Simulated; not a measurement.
# Rh2O4, PBEsol +U with spin-orbit coupling: a self-consistent calculation at fixed positions

Program: an electronic-structure code (development build), plane waves with its own PAW datasets. The cell is a known structure type with other elements put in, at an estimated volume. It was generated, and needn't be a real material.

## Input

Lengths are in Å, energies in eV and positions fractional. Keys for the starting density, mixing and convergence are left out.

```yaml
crystal:
  lattice:
    - [4.56260854, 0.0, 0.0]
    - [0.0, 4.56260854, 0.0]
    - [0.0, 0.0, 2.99923837]
  atoms:
    - { symbol: Rh, position: [0.0, 0.0, 0.0] }
    - { symbol: Rh, position: [0.5, 0.5, 0.5] }
    - { symbol: O, position: [0.304, 0.304, 0.0] }
    - { symbol: O, position: [0.696, 0.696, 0.0] }
    - { symbol: O, position: [0.804, 0.196, 0.5] }
    - { symbol: O, position: [0.196, 0.804, 0.5] }
kpoints:
  mp_grid: { grid: [4, 4, 6], shift: [0.5, 0.5, 0.0] }
magnetization:
  noncollinear: true
  spin_orbit: true
scf:
  occupations: { method: gaussian, width: 0.0925 }
hamiltonian:
  pseudopotentials: { kind: paw_fr }
  xc: pbesol
  hubbard:
    projectors: all-electron-ortho-atomic
    sites: [{ species: Rh, l: d, u: 3.36, j: 0.36 }]
basis:
  ecutwfc: 420
```

## Result

- Free energy: -14915.0219 eV per cell, -2485.8370 eV per atom (its zero depends on the PAW datasets)
- Energy extrapolated to zero smearing: -14915.0119 eV per cell
- Valence electrons: 58
- k-points at the start of the run: 12
- Spin: spinor wavefunctions, with every site's spin moment under 0.01 μB

Electrons near each atom are the smooth valence density's integral over a sphere (radii in Å: Rh 1.40, O 0.95). The spheres may overlap, only waves up to 11 Å⁻¹ are summed, and the values aren't ionic charges.

| Atom | Electrons |
|---|---|
| Rh 1 | 17.06 |
| Rh 2 | 17.06 |
| O 3 | 5.69 |
| O 4 | 5.69 |
| O 5 | 5.69 |
| O 6 | 5.69 |

Eigenvalues of the Hubbard occupation matrices (spin and orbital together):

- Rh 1 4d: 0.45 0.45 0.47 0.47 0.85 0.85 0.92 0.92 0.98 0.98
- Rh 2 4d: 0.45 0.45 0.47 0.47 0.85 0.85 0.92 0.92 0.98 0.98

Long-wave Fourier components of the smooth valence density, as its integral over the cell times exp(-iG·r), in electrons:

| h k l | d, Å | Re | Im |
|---|---|---|---|
| 1 1 0 | 3.226 | 24.2 | 0.00 |
| 1 -1 0 | 3.226 | 24.2 | 0.00 |
| 0 1 1 | 2.506 | 12.7 | 0.00 |
| 0 1 -1 | 2.506 | 12.7 | 0.00 |
| 1 0 1 | 2.506 | 12.7 | 0.00 |
| 1 0 -1 | 2.506 | 12.7 | 0.00 |
| 0 2 0 | 2.281 | 5.20 | 0.00 |
| 2 0 0 | 2.281 | 5.20 | 0.00 |
| 1 1 1 | 2.197 | -11.8 | 0.00 |
| 1 1 -1 | 2.197 | -11.8 | 0.00 |
| 1 -1 1 | 2.197 | 11.8 | 0.00 |
| 1 -1 -1 | 2.197 | 11.8 | 0.00 |
| 1 2 0 | 2.041 | 7.26 | 0.00 |
| 1 -2 0 | 2.041 | -7.26 | 0.00 |

A later search on this cell and these settings reached a lower state, so the state above isn't the ground state.
